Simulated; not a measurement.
# Rb2Ga14, PBEsol: a self-consistent calculation at fixed positions

Program: an electronic-structure code (development build), plane waves with its own PAW datasets. The cell is a known structure type with other elements put in, at an estimated volume, with no exact symmetry. It was generated, and needn't be a real material.

## Input

Lengths are in Å, energies in eV and positions fractional. Keys for the starting density, mixing and convergence are left out.

```yaml
crystal:
  lattice:
    - [6.61517646, -0.18678399, -0.01582536]
    - [-3.46934732, 5.86725203, -0.04954583]
    - [-3.38433235, 1.92231572, 9.22558404]
  atoms:
    - { symbol: Rb, position: [0.215013, 0.799194, 0.596296] }
    - { symbol: Rb, position: [0.789915, 0.175889, 0.403875] }
    - { symbol: Ga, position: [0.199152, 0.873062, 0.928965] }
    - { symbol: Ga, position: [0.187633, 0.441794, 0.939373] }
    - { symbol: Ga, position: [0.552524, 0.765821, 0.927293] }
    - { symbol: Ga, position: [0.79515, 0.174763, 0.04502] }
    - { symbol: Ga, position: [0.397756, 0.150123, 0.070773] }
    - { symbol: Ga, position: [0.815879, 0.581731, 0.047141] }
    - { symbol: Ga, position: [0.463295, 0.554587, 0.367635] }
    - { symbol: Ga, position: [0.582625, 0.480183, 0.645676] }
    - { symbol: Ga, position: [0.210205, 0.777329, 0.243414] }
    - { symbol: Ga, position: [0.202674, 0.186546, 0.222205] }
    - { symbol: Ga, position: [0.799651, 0.769842, 0.234935] }
    - { symbol: Ga, position: [0.757361, 0.212812, 0.779689] }
    - { symbol: Ga, position: [0.19449, 0.258905, 0.758266] }
    - { symbol: Ga, position: [0.784814, 0.803963, 0.762929] }
kpoints:
  mp_grid: { grid: [4, 3, 2], shift: [0.0, 0.5, 0.0] }
magnetization:
  spin_polarized: false
scf:
  occupations: { method: fermi_dirac }
  lower_state_search: "off"
hamiltonian:
  pseudopotentials: { kind: paw }
  xc: pbesol
basis:
  ecutwfc: 420
```

## Result

- Free energy: -58839.1048 eV per cell, -3677.4440 eV per atom (its zero depends on the PAW datasets)
- Energy extrapolated to zero smearing: -58839.0421 eV per cell
- Valence electrons: 200
- k-points at the start of the run: 14
- Spin: not polarised

Electrons near each atom are the smooth valence density's integral over a sphere (radii in Å: Rb 1.40, Ga 1.40). The spheres may overlap, only waves up to 11 Å⁻¹ are summed, and the values aren't ionic charges.

| Atom | Electrons |
|---|---|
| Rb 1 | 7.48 |
| Rb 2 | 7.47 |
| Ga 3 | 12.21 |
| Ga 4 | 12.26 |
| Ga 5 | 12.31 |
| Ga 6 | 12.12 |
| Ga 7 | 12.31 |
| Ga 8 | 12.16 |
| Ga 9 | 12.02 |
| Ga 10 | 12.14 |
| Ga 11 | 12.10 |
| Ga 12 | 12.07 |
| Ga 13 | 12.04 |
| Ga 14 | 12.11 |
| Ga 15 | 12.01 |
| Ga 16 | 12.18 |

Long-wave Fourier components of the smooth valence density, as the integral over the cell of the density times exp(-iG·r), in electrons:

| h k l | d, Å | Re | Im |
|---|---|---|---|
| 0 0 1 | 9.235 | 47.3 | 3.66 |
| 1 -1 -1 | 5.743 | 2.82 | -2.23 |
| 0 1 0 | 5.668 | -3.03 | 4.84 |
| 1 0 0 | 5.472 | -5.61 | 0.58 |
| 1 -1 0 | 5.421 | 21.0 | -1.09 |
| 0 1 1 | 5.285 | 20.0 | -8.05 |
| 1 0 -1 | 5.218 | 20.6 | -0.05 |
| 0 0 2 | 4.618 | -16.7 | 4.74 |
| 0 1 -1 | 4.477 | 2.88 | 1.85 |
| 1 -1 -2 | 4.470 | 4.83 | 2.52 |
| 1 0 1 | 4.323 | -2.31 | -4.50 |
| 1 -1 1 | 4.043 | -22.8 | -2.87 |
| 1 0 -2 | 3.968 | -18.9 | 1.94 |
| 0 1 2 | 3.955 | -20.9 | -3.59 |

This state isn't known to be the ground state.
